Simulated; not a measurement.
# La6As6, a composed functional: a self-consistent calculation at fixed positions

Program: an electronic-structure code (development build), plane waves with its own PAW datasets. The cell is a slab in vacuum. It was generated, and needn't be a real material.

## Input

Lengths are in Å, energies in eV and positions fractional. Keys for the starting density, mixing and convergence are left out.

```yaml
crystal:
  lattice:
    - [4.279175, 0.0, 0.0]
    - [2.136847, -3.71416, 0.0]
    - [0.0, 0.0, 31.571512]
  atoms:
    - { symbol: La, position: [0.230776, 0.252886, 0.081862] }
    - { symbol: La, position: [0.576515, 0.592011, 0.196981] }
    - { symbol: La, position: [0.923435, 0.910805, 0.306271] }
    - { symbol: La, position: [0.192351, 0.257379, 0.411494] }
    - { symbol: La, position: [0.542805, 0.641146, 0.525525] }
    - { symbol: La, position: [0.883743, 0.927538, 0.644596] }
    - { symbol: As, position: [0.571432, 0.572812, 0.024237] }
    - { symbol: As, position: [0.911844, 0.91602, 0.137071] }
    - { symbol: As, position: [0.266758, 0.207252, 0.252996] }
    - { symbol: As, position: [0.557197, 0.622626, 0.354221] }
    - { symbol: As, position: [0.916748, 0.917109, 0.470532] }
    - { symbol: As, position: [0.242663, 0.267848, 0.574796] }
kpoints:
  mp_grid: { grid: [5, 5, 1], shift: [0.5, 0.0, 0.0] }
magnetization:
  spin_polarized: false
scf:
  occupations: { method: fermi_dirac }
  lower_state_search: "off"
hamiltonian:
  pseudopotentials: { kind: paw }
  xc: { exchange: rpw86, correlation: pbe }
basis:
  ecutwfc: 420
```

## Result

- Free energy: -67186.0641 eV per cell, -5598.8387 eV per atom (its zero depends on the PAW datasets)
- Energy extrapolated to zero smearing: -67185.9249 eV per cell
- Valence electrons: 156
- k-points at the start of the run: 13
- Spin: not polarised

Electrons near each atom are the smooth valence density's integral over a sphere (radii in Å: La 1.40, As 1.40). The spheres may overlap, only waves up to 11 Å⁻¹ are summed, and the values aren't ionic charges.

| Atom | Electrons |
|---|---|
| La 1 | 8.21 |
| La 2 | 8.20 |
| La 3 | 8.31 |
| La 4 | 8.21 |
| La 5 | 8.27 |
| La 6 | 8.08 |
| As 7 | 13.80 |
| As 8 | 14.20 |
| As 9 | 14.28 |
| As 10 | 14.35 |
| As 11 | 14.23 |
| As 12 | 14.17 |

Long-wave Fourier components of the smooth valence density, as its integral over the cell times exp(-iG·r), in electrons:

| h k l | d, Å | Re | Im |
|---|---|---|---|
| 0 0 1 | 31.572 | -30.3 | -57.7 |
| 0 0 2 | 15.786 | 17.1 | -23.5 |
| 0 0 3 | 10.524 | 2.05 | 0.68 |
| 0 0 4 | 7.893 | -0.99 | -18.1 |
| 0 0 5 | 6.314 | 2.88 | -5.29 |
| 0 0 6 | 5.262 | 4.77 | -1.47 |
| 0 0 7 | 4.510 | 4.85 | -6.65 |
| 0 0 8 | 3.946 | 12.2 | -0.95 |
| 0 1 0 | 3.714 | 4.27 | 3.65 |
| 1 0 0 | 3.709 | -0.67 | -2.62 |
| 1 1 0 | 3.707 | -0.67 | -2.78 |
| 0 1 1 | 3.689 | -5.60 | 1.23 |
| 0 1 -1 | 3.689 | -13.9 | 4.47 |
| 1 0 1 | 3.684 | -9.16 | 10.3 |

This state isn't known to be the ground state.
